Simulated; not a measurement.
# Tl3Pd3Gd3, PBE: a self-consistent calculation at fixed positions

Program: an electronic-structure code (development build), plane waves with its own PAW datasets. The cell is strained, with displaced atoms. It was generated, and needn't be a real material.

## Input

Lengths are in Å, energies in eV and positions fractional. Keys for the starting density, mixing and convergence are left out.

```yaml
crystal:
  lattice:
    - [3.789105, 6.725115, 0.01282]
    - [-3.842966, 6.756212, -0.068027]
    - [0.039632, -0.015625, 3.783144]
  atoms:
    - { symbol: Tl, position: [0.250587, 0.748257, 0.989367] }
    - { symbol: Tl, position: [0.752138, 0.003678, 0.985566] }
    - { symbol: Tl, position: [0.997958, 0.252631, 0.989603] }
    - { symbol: Pd, position: [0.989347, 0.996649, 0.495197], spin: 1.0 }
    - { symbol: Pd, position: [0.314663, 0.343104, 0.991789], spin: -1.0 }
    - { symbol: Pd, position: [0.652832, 0.679025, 0.00709], spin: 1.0 }
    - { symbol: Gd, position: [0.589809, 0.417435, 0.520501], spin: -7.0 }
    - { symbol: Gd, position: [0.424212, 0.988163, 0.506152], spin: 7.0 }
    - { symbol: Gd, position: [0.992317, 0.590466, 0.491361], spin: -7.0 }
kpoints:
  mp_grid: { grid: [3, 3, 5], shift: [0.0, 0.0, 0.5] }
magnetization:
  spin_polarized: true
scf:
  occupations: { method: fermi_dirac }
hamiltonian:
  pseudopotentials: { kind: paw }
  xc: pbe
basis:
  ecutwfc: 420
```

## Result

- Free energy: -83253.0073 eV per cell, -9250.3341 eV per atom (its zero depends on the PAW datasets)
- Energy extrapolated to zero smearing: -83252.9155 eV per cell
- Valence electrons: 147
- k-points at the start of the run: 23
- Spin: collinear
- Total spin moment of the cell: about -7.2 μB

Electrons near each atom are the smooth valence density's integral over a sphere (radii in Å: Tl 1.40, Pd 1.40, Gd 1.40). The spheres may overlap, only waves up to 11 Å⁻¹ are summed, and the values aren't ionic charges. The spin moments are the program's own, from other spheres that don't overlap.

| Atom | Electrons | Spin moment, μB |
|---|---|---|
| Tl 1 | 11.51 | 0.00 |
| Tl 2 | 11.54 | 0.00 |
| Tl 3 | 11.48 | 0.00 |
| Pd 4 | 17.54 | -0.01 |
| Pd 5 | 17.34 | 0.00 |
| Pd 6 | 17.42 | 0.01 |
| Gd 7 | 15.74 | -6.94 |
| Gd 8 | 15.76 | 6.92 |
| Gd 9 | 15.76 | -6.94 |

Long-wave Fourier components of the smooth valence density, as its integral over the cell times exp(-iG·r), in electrons:

| h k l | d, Å | Re | Im |
|---|---|---|---|
| 1 1 0 | 6.740 | -0.43 | -0.16 |
| 0 1 0 | 6.663 | -0.02 | 3.04 |
| 1 0 0 | 6.618 | 0.28 | 1.56 |
| 1 2 0 | 3.886 | 17.3 | -6.07 |
| 2 1 0 | 3.859 | 17.3 | 12.4 |
| 1 -1 0 | 3.815 | 15.9 | -0.30 |
| 0 0 1 | 3.782 | 2.28 | 3.00 |
| 2 2 0 | 3.370 | 15.4 | 1.50 |
| 0 2 0 | 3.332 | 13.7 | 3.21 |
| 0 1 -1 | 3.321 | -11.7 | -0.81 |
| 1 1 -1 | 3.310 | -8.93 | -2.38 |
| 2 0 0 | 3.309 | 14.4 | -0.46 |
| 1 0 1 | 3.304 | -8.46 | -5.41 |
| 1 1 1 | 3.287 | -10.1 | 0.99 |

This state isn't known to be the ground state.
